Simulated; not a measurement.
# Sb2Eu2Au2, PBE: a self-consistent calculation at fixed positions

Program: an electronic-structure code (development build), plane waves with its own PAW datasets. The cell is a known structure type with other elements put in, at an estimated volume. It was generated, and needn't be a real material.

## Input

Lengths are in Å, energies in eV and positions fractional. Keys for the starting density, mixing and convergence are left out.

```yaml
crystal:
  lattice:
    - [4.57351617, 0.0, 0.0]
    - [-2.28675809, 3.96078304, 0.0]
    - [0.0, 0.0, 8.75680399]
  atoms:
    - { symbol: Sb, position: [0.3333, 0.6667, 0.25] }
    - { symbol: Sb, position: [0.6666, 0.3333, 0.75] }
    - { symbol: Eu, position: [0.0, 0.0, 0.0], spin: 7, spin_axis: [1.0, 0.0, 0.0] }
    - { symbol: Eu, position: [0.0, 0.0, 0.5], spin: 7, spin_axis: [-0.5, 0.86602, 0.0] }
    - { symbol: Au, position: [0.3333, 0.6667, 0.75] }
    - { symbol: Au, position: [0.6666, 0.3333, 0.25] }
kpoints:
  mp_grid: { grid: [5, 5, 2], shift: [0.0, 0.0, 0.0] }
magnetization:
  noncollinear: true
  spin_orbit: false
scf:
  occupations: { method: fermi_dirac, width: 0.0156 }
hamiltonian:
  pseudopotentials: { kind: paw }
  xc: pbe
basis:
  ecutwfc: 420
```

## Result

- Free energy: -56805.5883 eV per cell, -9467.5981 eV per atom (its zero depends on the PAW datasets)
- Energy extrapolated to zero smearing: -56805.5865 eV per cell
- Valence electrons: 102
- k-points at the start of the run: 18
- Spin: spinor wavefunctions
- Total spin moment of the cell: about (7.0, 12.2, 0.0) μB

Electrons near each atom are the smooth valence density's integral over a sphere (radii in Å: Sb 1.40, Eu 1.40, Au 1.40). The spheres may overlap, only waves up to 11 Å⁻¹ are summed, and the values aren't ionic charges. The spin moments are the program's own, under a smooth weight round each atom that overlaps its neighbours', so an atom can show some of a neighbour's spin and they needn't add up to the total.

| Atom | Electrons | Spin moment (x, y, z), μB |
|---|---|---|
| Sb 1 | 13.32 | -0.01, -0.02, 0.00 |
| Sb 2 | 13.32 | -0.01, -0.02, 0.00 |
| Eu 3 | 14.76 | 3.23, 5.58, 0.00 |
| Eu 4 | 14.76 | 3.21, 5.59, 0.00 |
| Au 5 | 17.99 | 0.00, 0.00, 0.00 |
| Au 6 | 17.99 | 0.00, 0.00, 0.00 |

Long-wave Fourier components of the smooth valence density, as its integral over the cell times exp(-iG·r), in electrons:

| h k l | d, Å | Re | Im |
|---|---|---|---|
| 0 0 2 | 4.378 | -27.6 | 0.00 |
| 0 1 0 | 3.961 | -1.35 | 0.00 |
| 1 -1 0 | 3.961 | -1.36 | -0.01 |
| 1 0 0 | 3.961 | -1.36 | -0.01 |
| 0 1 1 | 3.609 | -5.64 | 0.00 |
| 0 1 -1 | 3.609 | 5.64 | 0.00 |
| 1 0 1 | 3.609 | 5.64 | 0.00 |
| 1 0 -1 | 3.609 | -5.64 | 0.00 |
| 1 -1 1 | 3.609 | -5.64 | 0.00 |
| 1 -1 -1 | 3.609 | 5.64 | 0.00 |
| 0 1 2 | 2.937 | 39.3 | 0.00 |
| 0 1 -2 | 2.937 | 39.3 | 0.00 |
| 1 0 2 | 2.937 | 39.3 | 0.01 |
| 1 0 -2 | 2.937 | 39.3 | 0.01 |

This state isn't known to be the ground state.
